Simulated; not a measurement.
# H8Yb4, r2SCAN: a self-consistent calculation at fixed positions

Program: an electronic-structure code (development build), plane waves with its own PAW datasets. The cell is strained, with displaced atoms. It was generated, and needn't be a real material.

## Input

Lengths are in Å, energies in eV and positions fractional. Keys for the starting density, mixing and convergence are left out.

```yaml
crystal:
  lattice:
    - [5.813235, 0.175798, -0.162902]
    - [0.106628, 3.478491, -0.00134]
    - [-0.187653, -0.002544, 6.63014]
  atoms:
    - { symbol: H, position: [0.995625, 0.245628, 0.741221] }
    - { symbol: H, position: [0.513625, 0.727258, 0.244367] }
    - { symbol: H, position: [0.511971, 0.237554, 0.768903] }
    - { symbol: H, position: [0.004759, 0.744626, 0.240818] }
    - { symbol: Yb, position: [0.226854, 0.255778, 0.10388] }
    - { symbol: Yb, position: [0.259098, 0.720179, 0.612] }
    - { symbol: Yb, position: [0.752215, 0.258434, 0.386136] }
    - { symbol: Yb, position: [0.739127, 0.772186, 0.88962] }
    - { symbol: H, position: [0.243971, 0.225999, 0.428439] }
    - { symbol: H, position: [0.281121, 0.751586, 0.93154] }
    - { symbol: H, position: [0.760659, 0.285027, 0.050958] }
    - { symbol: H, position: [0.749295, 0.733521, 0.589373] }
kpoints:
  mp_grid: { grid: [3, 5, 3], shift: [0.5, 0.5, 0.5] }
magnetization:
  spin_polarized: false
scf:
  occupations: { method: fermi_dirac, width: 0.0112 }
  lower_state_search: standard
hamiltonian:
  pseudopotentials: { kind: paw }
  xc: r2scan
basis:
  ecutwfc: 500
```

## Result

- Free energy: -55357.9372 eV per cell, -4613.1614 eV per atom (its zero depends on the PAW datasets)
- Energy extrapolated to zero smearing: -55357.9365 eV per cell
- Valence electrons: 104
- k-points at the start of the run: 23
- Spin: not polarised

Electrons near each atom are the smooth valence density's integral over a sphere (radii in Å: H 0.66, Yb 1.40). The spheres may overlap, only waves up to 11 Å⁻¹ are summed, and the values aren't ionic charges.

| Atom | Electrons |
|---|---|
| H 1 | 0.63 |
| H 2 | 0.64 |
| H 3 | 0.66 |
| H 4 | 0.65 |
| Yb 5 | 22.12 |
| Yb 6 | 22.12 |
| Yb 7 | 22.09 |
| Yb 8 | 22.20 |
| H 9 | 0.71 |
| H 10 | 0.72 |
| H 11 | 0.73 |
| H 12 | 0.72 |

Long-wave Fourier components of the smooth valence density, as the integral over the cell of the density times exp(-iG·r), in electrons:

| h k l | d, Å | Re | Im |
|---|---|---|---|
| 0 0 1 | 6.622 | 1.28 | 0.71 |
| 1 0 0 | 5.798 | 0.61 | 0.39 |
| 1 0 -1 | 4.489 | 0.66 | 3.52 |
| 1 0 1 | 4.246 | 2.56 | -3.70 |
| 0 1 0 | 3.474 | -2.64 | -0.44 |
| 0 0 2 | 3.311 | 11.9 | 0.37 |
| 0 1 1 | 3.078 | -36.5 | 0.20 |
| 0 1 -1 | 3.074 | 44.8 | -1.04 |
| 1 1 0 | 3.063 | 0.02 | -0.21 |
| 1 0 -2 | 2.948 | 61.7 | 0.90 |
| 1 -1 0 | 2.903 | -0.11 | 9.41 |
| 2 0 0 | 2.899 | -64.0 | -4.49 |
| 1 1 -1 | 2.810 | -42.0 | -0.53 |
| 1 0 2 | 2.808 | -59.4 | -4.31 |

This state isn't known to be the ground state.
